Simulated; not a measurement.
# Br2O2Sc2, BLYP: a self-consistent calculation at fixed positions

Program: an electronic-structure code (development build), plane waves with its own PAW datasets. The cell is strained, with displaced atoms. It was generated, and needn't be a real material.

## Input

Lengths are in Å, energies in eV and positions fractional. Keys for the starting density, mixing and convergence are left out.

```yaml
crystal:
  lattice:
    - [3.472592, -0.007378, 0.047998]
    - [-0.008217, 3.818756, -0.088821]
    - [0.117613, -0.195419, 8.704463]
  atoms:
    - { symbol: Br, position: [0.214408, 0.230678, 0.166818] }
    - { symbol: Br, position: [0.740874, 0.754356, 0.83812] }
    - { symbol: O, position: [0.72982, 0.725028, 0.47393] }
    - { symbol: O, position: [0.235853, 0.210264, 0.526909] }
    - { symbol: Sc, position: [0.742156, 0.269667, 0.382454] }
    - { symbol: Sc, position: [0.25693, 0.731366, 0.595193] }
kpoints:
  mp_grid: { grid: [5, 5, 2], shift: [0.0, 0.5, 0.0] }
magnetization:
  spin_polarized: false
scf:
  occupations: { method: fermi_dirac }
  lower_state_search: "off"
hamiltonian:
  pseudopotentials: { kind: paw }
  xc: blyp
basis:
  ecutwfc: 420
```

## Result

- Free energy: -11023.1877 eV per cell, -1837.1980 eV per atom (its zero depends on the PAW datasets)
- Energy extrapolated to zero smearing: -11023.1877 eV per cell
- Valence electrons: 48
- k-points at the start of the run: 26
- Spin: not polarised

Electrons near each atom are the smooth valence density's integral over a sphere (radii in Å: Br 1.40, O 0.95, Sc 1.40). The spheres may overlap, only waves up to 11 Å⁻¹ are summed, and the values aren't ionic charges.

| Atom | Electrons |
|---|---|
| Br 1 | 6.19 |
| Br 2 | 6.12 |
| O 3 | 5.87 |
| O 4 | 5.81 |
| Sc 5 | 10.16 |
| Sc 6 | 10.27 |

Long-wave Fourier components of the smooth valence density, as the integral over the cell of the density times exp(-iG·r), in electrons:

| h k l | d, Å | Re | Im |
|---|---|---|---|
| 0 0 1 | 8.695 | -20.7 | -1.10 |
| 0 0 2 | 4.348 | 9.31 | 0.68 |
| 0 1 0 | 3.816 | -0.74 | 0.10 |
| 0 1 -1 | 3.554 | 14.8 | -0.71 |
| 1 0 0 | 3.472 | -0.22 | 0.07 |
| 0 1 1 | 3.437 | -12.0 | -0.41 |
| 1 0 1 | 3.255 | 5.08 | 0.15 |
| 1 0 -1 | 3.194 | -3.26 | 1.31 |
| 0 1 -2 | 2.935 | -4.46 | 2.84 |
| 0 0 3 | 2.898 | -8.30 | 1.41 |
| 0 1 2 | 2.805 | 4.17 | 1.03 |
| 1 0 2 | 2.749 | -18.8 | -2.42 |
| 1 0 -2 | 2.678 | 17.1 | -0.55 |
| 1 -1 0 | 2.572 | 1.33 | -0.45 |

This state isn't known to be the ground state.
